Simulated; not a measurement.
# Ga12Bi4, PBE: a self-consistent calculation at fixed positions

Program: an electronic-structure code (development build), plane waves with its own PAW datasets. The cell is a slab in vacuum. It was generated, and needn't be a real material.

## Input

Lengths are in Å, energies in eV and positions fractional. Keys for the starting density, mixing and convergence are left out.

```yaml
crystal:
  lattice:
    - [4.583607, 0.0, 0.0]
    - [0.036483, -6.461416, 0.0]
    - [0.0, 0.0, 28.31844354]
  atoms:
    - { symbol: Ga, position: [0.533805, 0.136118, 0.35696523] }
    - { symbol: Ga, position: [0.556169, 0.61967, 0.45192031] }
    - { symbol: Ga, position: [0.535555, 0.154346, 0.57888752] }
    - { symbol: Ga, position: [0.511316, 0.633864, 0.69984226] }
    - { symbol: Ga, position: [0.508605, 0.645221, 0.34800561] }
    - { symbol: Ga, position: [0.533728, 0.163011, 0.46284605] }
    - { symbol: Ga, position: [0.523331, 0.616878, 0.58362643] }
    - { symbol: Ga, position: [0.504135, 0.125662, 0.68305318] }
    - { symbol: Ga, position: [0.94214, 0.379699, 0.30574894] }
    - { symbol: Ga, position: [0.996925, 0.838109, 0.40773011] }
    - { symbol: Ga, position: [0.046899, 0.409779, 0.5267668] }
    - { symbol: Ga, position: [0.938198, 0.875079, 0.63691069] }
    - { symbol: Bi, position: [0.986009, 0.881516, 0.30015774] }
    - { symbol: Bi, position: [0.017824, 0.408398, 0.42411179] }
    - { symbol: Bi, position: [0.00047, 0.862106, 0.52786516] }
    - { symbol: Bi, position: [0.030054, 0.3576, 0.63055194] }
kpoints:
  mp_grid: { grid: [4, 3, 1], shift: [0.0, 0.0, 0.0] }
magnetization:
  spin_polarized: false
scf:
  occupations: { method: fermi_dirac }
hamiltonian:
  pseudopotentials: { kind: paw }
  xc: pbe
efield:
  axis: 3
  dipole_correction: true
basis:
  ecutwfc: 420
```

## Result

- Free energy: -94978.6676 eV per cell, -5936.1667 eV per atom (its zero depends on the PAW datasets)
- Energy extrapolated to zero smearing: -94978.5363 eV per cell
- Valence electrons: 216
- k-points at the start of the run: 7
- Spin: not polarised

Electrons near each atom are the smooth valence density's integral over a sphere (radii in Å: Ga 1.40, Bi 1.40). The spheres may overlap, only waves up to 11 Å⁻¹ are summed, and the values aren't ionic charges.

| Atom | Electrons |
|---|---|
| Ga 1 | 11.68 |
| Ga 2 | 11.90 |
| Ga 3 | 11.77 |
| Ga 4 | 11.54 |
| Ga 5 | 11.74 |
| Ga 6 | 11.71 |
| Ga 7 | 11.74 |
| Ga 8 | 11.67 |
| Ga 9 | 11.63 |
| Ga 10 | 11.80 |
| Ga 11 | 11.81 |
| Ga 12 | 11.72 |
| Bi 13 | 12.78 |
| Bi 14 | 12.92 |
| Bi 15 | 12.76 |
| Bi 16 | 12.85 |

Long-wave Fourier components of the smooth valence density, as its integral over the cell times exp(-iG·r), in electrons:

| h k l | d, Å | Re | Im |
|---|---|---|---|
| 0 0 1 | 28.318 | -151 | -5.54 |
| 0 0 2 | 14.159 | 24.0 | 2.69 |
| 0 0 3 | 9.440 | 47.4 | 3.87 |
| 0 0 4 | 7.080 | -28.8 | -3.65 |
| 0 1 0 | 6.461 | -8.55 | 2.44 |
| 0 1 1 | 6.300 | 12.3 | 1.35 |
| 0 1 -1 | 6.300 | 4.37 | -0.27 |
| 0 1 2 | 5.878 | -13.9 | -8.23 |
| 0 1 -2 | 5.878 | -1.51 | -0.70 |
| 0 0 5 | 5.664 | -13.1 | -4.12 |
| 0 1 3 | 5.332 | 11.5 | 8.10 |
| 0 1 -3 | 5.332 | 1.62 | -2.34 |
| 0 1 4 | 4.772 | -3.77 | -1.14 |
| 0 1 -4 | 4.772 | -3.84 | 3.20 |

This state isn't known to be the ground state.
